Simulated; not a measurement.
# Ho2Ge2Cd2S8, r2SCAN: a self-consistent calculation at fixed positions

Program: an electronic-structure code (development build), plane waves with its own PAW datasets. The cell is a known structure type with other elements put in, at an estimated volume. It was generated, and needn't be a real material.

## Input

Lengths are in Å, energies in eV and positions fractional. Keys for the starting density, mixing and convergence are left out.

```yaml
crystal:
  lattice:
    - [-10.06704151, 0.0, 0.0]
    - [0.0, -4.98922757, 3.15315908]
    - [0.0, 4.98922757, 3.15315908]
  atoms:
    - { symbol: Ho, position: [0.0, 0.0, 0.0] }
    - { symbol: Ho, position: [0.5, 0.0, 0.0] }
    - { symbol: Ge, position: [0.75, 0.72854, 0.29418] }
    - { symbol: Ge, position: [0.25, 0.29418, 0.72854] }
    - { symbol: Cd, position: [0.75, 0.38368, 0.72398] }
    - { symbol: Cd, position: [0.25, 0.72398, 0.38368] }
    - { symbol: S, position: [0.92186, 0.52966, 0.07354] }
    - { symbol: S, position: [0.07814, 0.07354, 0.52966] }
    - { symbol: S, position: [0.57814, 0.52966, 0.07354] }
    - { symbol: S, position: [0.42186, 0.07354, 0.52966] }
    - { symbol: S, position: [0.75, 0.09744, 0.28736] }
    - { symbol: S, position: [0.25, 0.28736, 0.09744] }
    - { symbol: S, position: [0.75, 0.80899, 0.68521] }
    - { symbol: S, position: [0.25, 0.68521, 0.80899] }
kpoints:
  mp_grid: { grid: [2, 4, 4], shift: [0.0, 0.0, 0.0] }
magnetization:
  spin_polarized: false
scf:
  occupations: { method: fermi_dirac }
  lower_state_search: standard
hamiltonian:
  pseudopotentials: { kind: paw }
  xc: r2scan
basis:
  ecutwfc: 500
```

## Result

- Free energy: -55059.6121 eV per cell, -3932.8294 eV per atom (its zero depends on the PAW datasets)
- Energy extrapolated to zero smearing: -55059.1927 eV per cell
- Valence electrons: 158
- k-points at the start of the run: 20 (the crystal's symmetry wasn't imposed)
- Spin: not polarised

Electrons near each atom are the smooth valence density's integral over a sphere (radii in Å: Ho 1.40, Ge 1.40, Cd 1.40, S 1.32). The spheres may overlap, only waves up to 11 Å⁻¹ are summed, and the values aren't ionic charges.

| Atom | Electrons |
|---|---|
| Ho 1 | 18.82 |
| Ho 2 | 18.82 |
| Ge 3 | 13.62 |
| Ge 4 | 13.62 |
| Cd 5 | 18.80 |
| Cd 6 | 18.81 |
| S 7 | 5.45 |
| S 8 | 5.45 |
| S 9 | 5.45 |
| S 10 | 5.45 |
| S 11 | 5.52 |
| S 12 | 5.52 |
| S 13 | 5.48 |
| S 14 | 5.48 |

Long-wave Fourier components of the smooth valence density, as its integral over the cell times exp(-iG·r), in electrons:

| h k l | d, Å | Re | Im |
|---|---|---|---|
| 0 0 1 | 5.331 | 16.6 | 4.82 |
| 0 1 0 | 5.331 | 16.6 | 4.82 |
| 2 0 0 | 5.034 | -31.0 | 0.00 |
| 0 1 -1 | 4.989 | -12.9 | 0.00 |
| 1 0 1 | 4.711 | -0.51 | 7.92 |
| 1 0 -1 | 4.711 | 0.51 | 7.92 |
| 1 1 0 | 4.711 | 0.51 | -7.92 |
| 1 -1 0 | 4.711 | -0.51 | -7.92 |
| 1 1 -1 | 4.470 | -18.2 | 0.00 |
| 1 -1 1 | 4.470 | 18.2 | 0.00 |
| 2 0 1 | 3.660 | 46.2 | -7.23 |
| 2 0 -1 | 3.660 | 46.2 | 7.23 |
| 2 1 0 | 3.660 | 46.2 | -7.22 |
| 2 -1 0 | 3.660 | 46.2 | 7.22 |

This state isn't known to be the ground state.
